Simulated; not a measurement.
# Dy2Cl2F2, PBE: a self-consistent calculation at fixed positions

Program: an electronic-structure code (development build), plane waves with its own PAW datasets. The cell is a known structure type with other elements put in, then strained and with its atoms displaced. It was generated, and needn't be a real material.

## Input

Lengths are in Å, energies in eV and positions fractional. Keys for the starting density, mixing and convergence are left out.

```yaml
crystal:
  lattice:
    - [3.788057, -0.050273, -0.070895]
    - [-0.050273, 4.062718, -0.043545]
    - [-0.12413, -0.076242, 6.969204]
  atoms:
    - { symbol: Dy, position: [0.238693, 0.249118, 0.188104] }
    - { symbol: Dy, position: [0.763862, 0.747638, 0.802732] }
    - { symbol: Cl, position: [0.275784, 0.255799, 0.62582] }
    - { symbol: Cl, position: [0.766993, 0.779018, 0.369686] }
    - { symbol: F, position: [0.734417, 0.273545, 0.999867] }
    - { symbol: F, position: [0.235652, 0.733168, 0.987132] }
kpoints:
  mp_grid: { grid: [5, 5, 3], shift: [0.5, 0.0, 0.0] }
magnetization:
  spin_polarized: false
scf:
  occupations: { method: fermi_dirac }
  lower_state_search: "off"
hamiltonian:
  pseudopotentials: { kind: paw }
  xc: pbe
basis:
  ecutwfc: 420
```

## Result

- Free energy: -24991.5024 eV per cell, -4165.2504 eV per atom (its zero depends on the PAW datasets)
- Energy extrapolated to zero smearing: -24990.7072 eV per cell
- Valence electrons: 68
- k-points at the start of the run: 38
- Spin: not polarised

Electrons near each atom are the smooth valence density's integral over a sphere (radii in Å: Dy 1.40, Cl 1.28, F 0.96). The spheres may overlap, only waves up to 11 Å⁻¹ are summed, and the values aren't ionic charges.

| Atom | Electrons |
|---|---|
| Dy 1 | 17.96 |
| Dy 2 | 18.00 |
| Cl 3 | 6.27 |
| Cl 4 | 6.26 |
| F 5 | 6.76 |
| F 6 | 6.76 |

Long-wave Fourier components of the smooth valence density, as its integral over the cell times exp(-iG·r), in electrons:

| h k l | d, Å | Re | Im |
|---|---|---|---|
| 0 0 1 | 6.964 | 17.4 | 0.79 |
| 0 1 0 | 4.061 | -1.00 | -0.05 |
| 1 0 0 | 3.785 | 2.01 | 0.01 |
| 0 1 -1 | 3.543 | 18.8 | 0.41 |
| 0 0 2 | 3.482 | -9.81 | -0.28 |
| 0 1 1 | 3.474 | -22.6 | -1.62 |
| 1 0 -1 | 3.378 | 20.3 | -0.12 |
| 1 0 1 | 3.275 | -18.3 | -1.18 |
| 1 -1 0 | 2.806 | 20.3 | -1.81 |
| 1 1 0 | 2.733 | -19.5 | 2.18 |
| 0 1 -2 | 2.673 | 20.9 | -1.51 |
| 0 1 2 | 2.615 | -22.9 | -0.69 |
| 1 -1 -1 | 2.613 | -7.91 | -0.88 |
| 1 0 -2 | 2.611 | 18.5 | -1.84 |

This state isn't known to be the ground state.
